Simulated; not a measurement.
# CoO3Sr, PBE: a self-consistent calculation at fixed positions

Program: an electronic-structure code (development build), plane waves with its own PAW datasets. The cell is a known structure type with other elements put in, at an estimated volume. It was generated, and needn't be a real material.

## Input

Lengths are in Å, energies in eV and positions fractional. Keys for the starting density, mixing and convergence are left out.

```yaml
crystal:
  lattice:
    - [3.77661279, 0.0, 0.0]
    - [0.0, 3.77661279, 0.0]
    - [0.0, 0.0, 3.77661279]
  atoms:
    - { symbol: Co, position: [0.0, 0.0, 0.0], spin: 5.0 }
    - { symbol: O, position: [0.5, 0.0, 0.0] }
    - { symbol: O, position: [0.0, 0.5, 0.0] }
    - { symbol: O, position: [0.0, 0.0, 0.5] }
    - { symbol: Sr, position: [0.5, 0.5, 0.5] }
kpoints:
  mp_grid: { grid: [5, 5, 5], shift: [0.5, 0.5, 0.5] }
magnetization:
  spin_polarized: true
scf:
  occupations: { method: fermi_dirac, width: 0.0626 }
hamiltonian:
  pseudopotentials: { kind: paw }
  xc: pbe
basis:
  ecutwfc: 420
```

## Result

- Free energy: -10373.7128 eV per cell, -2074.7426 eV per atom (its zero depends on the PAW datasets)
- Energy extrapolated to zero smearing: -10373.6854 eV per cell
- Valence electrons: 45
- k-points at the start of the run: 10
- Spin: collinear
- Total spin moment of the cell: about 2.7 μB

Electrons near each atom are the smooth valence density's integral over a sphere (radii in Å: Co 1.39, O 0.95, Sr 1.40). The spheres may overlap, only waves up to 11 Å⁻¹ are summed, and the values aren't ionic charges. The spin moments are the program's own, from other spheres that don't overlap.

| Atom | Electrons | Spin moment, μB |
|---|---|---|
| Co 1 | 17.94 | 1.89 |
| O 2 | 5.67 | 0.19 |
| O 3 | 5.67 | 0.19 |
| O 4 | 5.67 | 0.19 |
| Sr 5 | 8.12 | 0.01 |

Long-wave Fourier components of the smooth valence density, as its integral over the cell times exp(-iG·r), in electrons:

| h k l | d, Å | Re | Im |
|---|---|---|---|
| 0 0 1 | 3.777 | 12.7 | 0.00 |
| 0 1 0 | 3.777 | 12.7 | 0.00 |
| 1 0 0 | 3.777 | 12.7 | 0.00 |
| 0 1 1 | 2.671 | 11.4 | 0.00 |
| 0 1 -1 | 2.671 | 11.4 | 0.00 |
| 1 0 1 | 2.671 | 11.4 | 0.00 |
| 1 0 -1 | 2.671 | 11.4 | 0.00 |
| 1 1 0 | 2.671 | 11.4 | 0.00 |
| 1 -1 0 | 2.671 | 11.4 | 0.00 |
| 1 1 1 | 2.180 | -2.77 | 0.00 |
| 1 1 -1 | 2.180 | -2.77 | 0.00 |
| 1 -1 1 | 2.180 | -2.77 | 0.00 |
| 1 -1 -1 | 2.180 | -2.77 | 0.00 |
| 0 0 2 | 1.888 | 19.2 | 0.00 |

This state isn't known to be the ground state.
